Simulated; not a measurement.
# Re2Se4, a composed functional: a self-consistent calculation at fixed positions

Program: an electronic-structure code (development build), plane waves with its own PAW datasets. The cell is a known structure type with other elements put in, at an estimated volume. It was generated, and needn't be a real material.

## Input

Lengths are in Å, energies in eV and positions fractional. Keys for the starting density, mixing and convergence are left out.

```yaml
crystal:
  lattice:
    - [3.51733522, 3.07113502, 0.0]
    - [3.51733522, -3.07113502, 0.0]
    - [0.0, 0.0, -9.86262248]
  atoms:
    - { symbol: Re, position: [0.0, 0.0, 0.5] }
    - { symbol: Re, position: [0.5, 0.5, 0.0] }
    - { symbol: Se, position: [0.2, 0.8, 0.8719] }
    - { symbol: Se, position: [0.3, 0.7, 0.3719] }
    - { symbol: Se, position: [0.8, 0.2, 0.1281] }
    - { symbol: Se, position: [0.7, 0.3, 0.6281] }
kpoints:
  mp_grid: { grid: [4, 4, 2], shift: [0.0, 0.0, 0.5] }
magnetization:
  spin_polarized: false
scf:
  occupations: { method: gaussian, width: 0.0274 }
  lower_state_search: "off"
hamiltonian:
  pseudopotentials: { kind: paw }
  xc:
    exchange: { pbe: { weight: 1.0, kappa: 0.603, mu: 0.2398 } }
    correlation: lda
basis:
  ecutwfc: 420
```

## Result

- Free energy: -43995.4349 eV per cell, -7332.5725 eV per atom (its zero depends on the PAW datasets)
- Energy extrapolated to zero smearing: -43995.4290 eV per cell
- Valence electrons: 94
- k-points at the start of the run: 7
- Spin: not polarised

Electrons near each atom are the smooth valence density's integral over a sphere (radii in Å: Re 1.40, Se 1.40). The spheres may overlap, only waves up to 11 Å⁻¹ are summed, and the values aren't ionic charges.

| Atom | Electrons |
|---|---|
| Re 1 | 13.49 |
| Re 2 | 13.49 |
| Se 3 | 15.05 |
| Se 4 | 15.05 |
| Se 5 | 15.05 |
| Se 6 | 15.05 |

Long-wave Fourier components of the smooth valence density, as its integral over the cell times exp(-iG·r), in electrons:

| h k l | d, Å | Re | Im |
|---|---|---|---|
| 0 0 2 | 4.931 | 21.2 | 0.00 |
| 1 0 1 | 4.189 | -10.4 | 0.00 |
| 1 0 -1 | 4.189 | -10.4 | 0.00 |
| 0 1 1 | 4.189 | -10.4 | 0.00 |
| 0 1 -1 | 4.189 | -10.4 | 0.00 |
| 1 1 0 | 3.517 | 66.6 | 0.00 |
| 1 0 2 | 3.374 | 44.3 | 0.00 |
| 1 0 -2 | 3.374 | -44.3 | 0.00 |
| 0 1 2 | 3.374 | -44.3 | 0.00 |
| 0 1 -2 | 3.374 | 44.3 | 0.00 |
| 1 -1 0 | 3.071 | -19.0 | 0.00 |
| 1 -1 1 | 2.932 | 17.8 | 0.00 |
| 1 -1 -1 | 2.932 | -17.8 | 0.00 |
| 1 1 2 | 2.864 | 14.0 | 0.00 |

This state isn't known to be the ground state.
